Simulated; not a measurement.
# AuGd2Si4Al6, r2SCAN: a self-consistent calculation at fixed positions

Program: an electronic-structure code (development build), plane waves with its own PAW datasets. The cell is strained, with displaced atoms. It was generated, and needn't be a real material.

## Input

Lengths are in Å, energies in eV and positions fractional. Keys for the starting density, mixing and convergence are left out.

```yaml
crystal:
  lattice:
    - [4.261204, -0.011495, 0.00855]
    - [-2.140557, 3.560229, 0.013667]
    - [-2.099381, 1.274262, 17.093003]
  atoms:
    - { symbol: Au, position: [0.929372, 0.004566, 0.989311] }
    - { symbol: Gd, position: [0.43891, 0.515067, 0.311504] }
    - { symbol: Gd, position: [0.461703, 0.409452, 0.703375] }
    - { symbol: Si, position: [0.112994, 0.791781, 0.399293] }
    - { symbol: Si, position: [0.923018, 0.16691, 0.61821] }
    - { symbol: Si, position: [0.645178, 0.125367, 0.194734] }
    - { symbol: Si, position: [0.20376, 0.621521, 0.800594] }
    - { symbol: Al, position: [0.752274, 0.123074, 0.453802] }
    - { symbol: Al, position: [0.134408, 0.795225, 0.559298] }
    - { symbol: Al, position: [0.65704, 0.345672, 0.06258] }
    - { symbol: Al, position: [0.289425, 0.68448, 0.961029] }
    - { symbol: Al, position: [0.972747, 0.849734, 0.151624] }
    - { symbol: Al, position: [0.972331, 0.041154, 0.865153] }
kpoints:
  mp_grid: { grid: [5, 5, 1], shift: [0.0, 0.0, 0.0] }
magnetization:
  spin_polarized: false
scf:
  occupations: { method: fermi_dirac, width: 0.0273 }
  lower_state_search: standard
hamiltonian:
  pseudopotentials: { kind: paw }
  xc: r2scan
basis:
  ecutwfc: 500
```

## Result

- Free energy: -37640.0047 eV per cell, -2895.3850 eV per atom (its zero depends on the PAW datasets)
- Energy extrapolated to zero smearing: -37639.9972 eV per cell
- Valence electrons: 89
- k-points at the start of the run: 13
- Spin: not polarised

Electrons near each atom are the smooth valence density's integral over a sphere (radii in Å: Au 1.40, Gd 1.40, Si 1.40, Al 1.40). The spheres may overlap, only waves up to 11 Å⁻¹ are summed, and the values aren't ionic charges.

| Atom | Electrons |
|---|---|
| Au 1 | 18.46 |
| Gd 2 | 15.92 |
| Gd 3 | 16.09 |
| Si 4 | 3.50 |
| Si 5 | 3.61 |
| Si 6 | 3.55 |
| Si 7 | 3.48 |
| Al 8 | 2.04 |
| Al 9 | 2.05 |
| Al 10 | 2.31 |
| Al 11 | 2.42 |
| Al 12 | 2.20 |
| Al 13 | 2.63 |

Long-wave Fourier components of the smooth valence density, as its integral over the cell times exp(-iG·r), in electrons:

| h k l | d, Å | Re | Im |
|---|---|---|---|
| 0 0 1 | 17.091 | 7.04 | 1.82 |
| 0 0 2 | 8.545 | -5.53 | 3.72 |
| 0 0 3 | 5.697 | 36.1 | -0.67 |
| 0 0 4 | 4.273 | 15.8 | 4.07 |
| 1 -1 -1 | 3.655 | 0.24 | 2.57 |
| 1 0 0 | 3.639 | -6.82 | -1.86 |
| 1 -1 0 | 3.626 | 29.7 | 8.50 |
| 1 0 -1 | 3.605 | 16.3 | 6.47 |
| 0 1 0 | 3.543 | -6.11 | -4.80 |
| 0 1 1 | 3.525 | 25.7 | 1.46 |
| 1 -1 -2 | 3.524 | 1.64 | 1.86 |
| 1 0 1 | 3.515 | 17.9 | 10.3 |
| 1 -1 1 | 3.448 | 9.77 | 7.52 |
| 1 0 -2 | 3.426 | 25.2 | 10.1 |

This state isn't known to be the ground state.
